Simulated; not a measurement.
# Ge2Ag5S4P, a composed functional: a self-consistent calculation at fixed positions

Program: an electronic-structure code (development build), plane waves with its own PAW datasets. The cell is a known structure type with other elements put in, then strained and with its atoms displaced. It was generated, and needn't be a real material.

## Input

Lengths are in Å, energies in eV and positions fractional. Keys for the starting density, mixing and convergence are left out.

```yaml
crystal:
  lattice:
    - [-7.344018, 0.047887, 0.096856]
    - [-0.081809, 0.053903, 6.254261]
    - [-0.076915, 5.547242, 3.17512]
  atoms:
    - { symbol: Ge, position: [0.497961, 0.295647, 0.656336] }
    - { symbol: Ge, position: [0.498816, 0.941301, 0.33263] }
    - { symbol: Ag, position: [0.793939, 0.69012, 0.379303] }
    - { symbol: Ag, position: [0.203318, 0.069084, 0.627538] }
    - { symbol: Ag, position: [0.22338, 0.686492, 0.371344] }
    - { symbol: Ag, position: [0.791629, 0.076551, 0.627508] }
    - { symbol: S, position: [0.99903, 0.095786, 0.300457] }
    - { symbol: S, position: [0.990774, 0.399285, 0.705918] }
    - { symbol: Ag, position: [0.503336, 0.409772, 0.015201] }
    - { symbol: S, position: [0.765529, 0.646478, 0.019061] }
    - { symbol: S, position: [0.241059, 0.64914, 0.00382] }
    - { symbol: P, position: [0.001264, 0.478587, 0.983505] }
kpoints:
  mp_grid: { grid: [3, 4, 3], shift: [0.5, 0.5, 0.0] }
magnetization:
  spin_polarized: false
scf:
  occupations: { method: fermi_dirac, width: 0.0269 }
  lower_state_search: "off"
hamiltonian:
  pseudopotentials: { kind: paw }
  xc: { exchange: r2scan, correlation: pbe }
basis:
  ecutwfc: 500
```

## Result

- Free energy: -51002.9701 eV per cell, -4250.2475 eV per atom (its zero depends on the PAW datasets)
- Energy extrapolated to zero smearing: -51002.9670 eV per cell
- Valence electrons: 152
- k-points at the start of the run: 18
- Spin: not polarised

Electrons near each atom are the smooth valence density's integral over a sphere (radii in Å: Ge 1.40, Ag 1.40, S 1.32, P 1.39). The spheres may overlap, only waves up to 11 Å⁻¹ are summed, and the values aren't ionic charges.

| Atom | Electrons |
|---|---|
| Ge 1 | 12.65 |
| Ge 2 | 12.70 |
| Ag 3 | 18.14 |
| Ag 4 | 18.05 |
| Ag 5 | 18.07 |
| Ag 6 | 18.05 |
| S 7 | 5.40 |
| S 8 | 5.54 |
| Ag 9 | 18.15 |
| S 10 | 5.55 |
| S 11 | 5.54 |
| P 12 | 5.19 |

Long-wave Fourier components of the smooth valence density, as its integral over the cell times exp(-iG·r), in electrons:

| h k l | d, Å | Re | Im |
|---|---|---|---|
| 1 0 0 | 7.342 | -10.9 | 0.12 |
| 0 0 1 | 5.519 | -33.0 | -1.86 |
| 0 1 1 | 5.480 | 6.98 | 3.86 |
| 0 1 0 | 5.401 | 2.29 | 1.27 |
| 1 1 1 | 4.454 | 5.62 | 15.2 |
| 1 0 1 | 4.439 | -13.5 | 3.44 |
| 1 0 -1 | 4.385 | -12.2 | -3.53 |
| 1 1 0 | 4.385 | 8.69 | 13.0 |
| 1 -1 -1 | 4.332 | 4.37 | -15.3 |
| 1 -1 0 | 4.317 | 6.33 | -13.4 |
| 2 0 0 | 3.671 | -12.2 | 2.57 |
| 0 1 2 | 3.195 | -68.9 | -15.8 |
| 0 1 -1 | 3.148 | -64.5 | -17.6 |
| 0 2 1 | 3.126 | 7.06 | 38.9 |

This state isn't known to be the ground state.
